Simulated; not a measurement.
# Zn8, a composed functional: a self-consistent calculation at fixed positions

Program: an electronic-structure code (development build), plane waves with its own PAW datasets. The cell is a slab in vacuum. It was generated, and needn't be a real material.

## Input

Lengths are in Å, energies in eV and positions fractional. Keys for the starting density, mixing and convergence are left out.

```yaml
crystal:
  lattice:
    - [3.400625, 0.0, 0.0]
    - [-1.145931, 3.202369, 0.0]
    - [0.0, 0.0, 36.40613003]
  atoms:
    - { symbol: Zn, position: [0.269203, 0.246577, 0.23347717] }
    - { symbol: Zn, position: [0.742729, 0.753697, 0.30918836] }
    - { symbol: Zn, position: [0.249714, 0.228352, 0.38644764] }
    - { symbol: Zn, position: [0.781033, 0.739489, 0.4637529] }
    - { symbol: Zn, position: [0.238297, 0.195183, 0.53825231] }
    - { symbol: Zn, position: [0.762976, 0.718892, 0.61619953] }
    - { symbol: Zn, position: [0.258144, 0.220479, 0.69040682] }
    - { symbol: Zn, position: [0.738223, 0.711474, 0.76652284] }
kpoints:
  mp_grid: { grid: [6, 6, 1], shift: [0.0, 0.0, 0.0] }
magnetization:
  spin_polarized: false
scf:
  occupations: { method: fermi_dirac }
  lower_state_search: "off"
hamiltonian:
  pseudopotentials: { kind: paw }
  xc: { exchange: r2scan, correlation: pbe }
efield:
  axis: 3
  dipole_correction: true
  amplitude: 0.15
basis:
  ecutwfc: 500
```

## Result

- Free energy: -26591.3068 eV per cell, -3323.9134 eV per atom (its zero depends on the PAW datasets)
- Energy extrapolated to zero smearing: -26591.2704 eV per cell
- Valence electrons: 96
- k-points at the start of the run: 20
- Spin: not polarised

Electrons near each atom are the smooth valence density's integral over a sphere (radii in Å: Zn 1.40). The spheres may overlap, only waves up to 11 Å⁻¹ are summed, and the values aren't ionic charges.

| Atom | Electrons |
|---|---|
| Zn 1 | 10.76 |
| Zn 2 | 10.76 |
| Zn 3 | 10.75 |
| Zn 4 | 10.76 |
| Zn 5 | 10.76 |
| Zn 6 | 10.76 |
| Zn 7 | 10.77 |
| Zn 8 | 10.76 |

Long-wave Fourier components of the smooth valence density, as its integral over the cell times exp(-iG·r), in electrons:

| h k l | d, Å | Re | Im |
|---|---|---|---|
| 0 0 1 | 36.406 | -47.5 | 0.27 |
| 0 0 2 | 18.203 | -16.4 | -0.37 |
| 0 0 3 | 12.135 | 9.11 | 0.10 |
| 0 0 4 | 9.101 | 14.1 | 0.42 |
| 0 0 5 | 7.281 | 0.92 | -0.68 |
| 0 0 6 | 6.068 | -8.63 | 0.35 |
| 0 0 7 | 5.201 | -8.87 | 0.43 |
| 0 0 8 | 4.551 | 5.31 | -1.06 |
| 0 0 9 | 4.045 | 10.7 | 0.92 |
| 0 0 10 | 3.641 | 4.00 | 0.09 |
| 0 0 11 | 3.310 | -14.3 | -1.39 |
| 0 1 0 | 3.202 | 1.77 | 0.30 |
| 1 0 0 | 3.202 | 0.53 | -0.13 |
| 0 1 1 | 3.190 | -11.2 | -2.42 |

This state isn't known to be the ground state.
